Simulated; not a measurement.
# Ho2Sb2, LDA: a self-consistent calculation at fixed positions

Program: an electronic-structure code (development build), plane waves with its own PAW datasets. The cell is a known structure type with other elements put in, at an estimated volume. It was generated, and needn't be a real material.

## Input

Lengths are in Å, energies in eV and positions fractional. Keys for the starting density, mixing and convergence are left out.

```yaml
crystal:
  lattice:
    - [6.18080116, 3.09040058, 3.09040058]
    - [3.09040058, 6.18080116, 3.09040058]
    - [3.09040058, 3.09040058, 6.18080116]
  atoms:
    - { symbol: Ho, position: [0.0, 0.0, 0.0], spin: 4.0 }
    - { symbol: Ho, position: [0.5, 0.5, 0.5], spin: -4.0 }
    - { symbol: Sb, position: [0.25, 0.25, 0.25] }
    - { symbol: Sb, position: [0.75, 0.75, 0.75] }
kpoints:
  mp_grid: { grid: [5, 5, 5], shift: [0.5, 0.5, 0.5] }
magnetization:
  spin_polarized: true
scf:
  occupations: { method: fermi_dirac }
hamiltonian:
  pseudopotentials: { kind: paw }
  xc: lda
basis:
  ecutwfc: 420
```

## Result

- Free energy: -34874.8037 eV per cell, -8718.7009 eV per atom (its zero depends on the PAW datasets)
- Energy extrapolated to zero smearing: -34874.4339 eV per cell
- Valence electrons: 72
- k-points at the start of the run: 19
- Spin: collinear
- Total spin moment of the cell: about 0.0 μB

Electrons near each atom are the smooth valence density's integral over a sphere (radii in Å: Ho 1.40, Sb 1.40). The spheres may overlap, only waves up to 11 Å⁻¹ are summed, and the values aren't ionic charges. The spin moments are the program's own, from other spheres that don't overlap.

| Atom | Electrons | Spin moment, μB |
|---|---|---|
| Ho 1 | 18.86 | 3.60 |
| Ho 2 | 18.86 | -3.60 |
| Sb 3 | 13.31 | 0.00 |
| Sb 4 | 13.31 | 0.00 |

Long-wave Fourier components of the smooth valence density, as its integral over the cell times exp(-iG·r), in electrons:

| h k l | d, Å | Re | Im |
|---|---|---|---|
| 0 1 1 | 3.568 | 9.57 | 0.00 |
| 1 0 1 | 3.568 | 9.57 | 0.00 |
| 1 1 0 | 3.568 | 9.57 | 0.00 |
| 2 2 2 | 3.568 | 9.58 | 0.00 |
| 1 2 1 | 3.090 | 45.7 | 0.00 |
| 1 1 2 | 3.090 | 45.7 | 0.00 |
| 2 1 1 | 3.090 | 45.7 | 0.00 |
| 0 1 -1 | 2.185 | 33.6 | 0.00 |
| 1 0 -1 | 2.185 | 33.6 | 0.00 |
| 1 -1 0 | 2.185 | 33.6 | 0.00 |
| 2 3 3 | 2.185 | 33.6 | 0.00 |
| 3 2 3 | 2.185 | 33.6 | 0.00 |
| 3 3 2 | 2.185 | 33.6 | 0.00 |
| 0 2 0 | 1.864 | 6.59 | 0.00 |

This state isn't known to be the ground state. An open f shell has many self-consistent states, and a run often ends in a higher one.
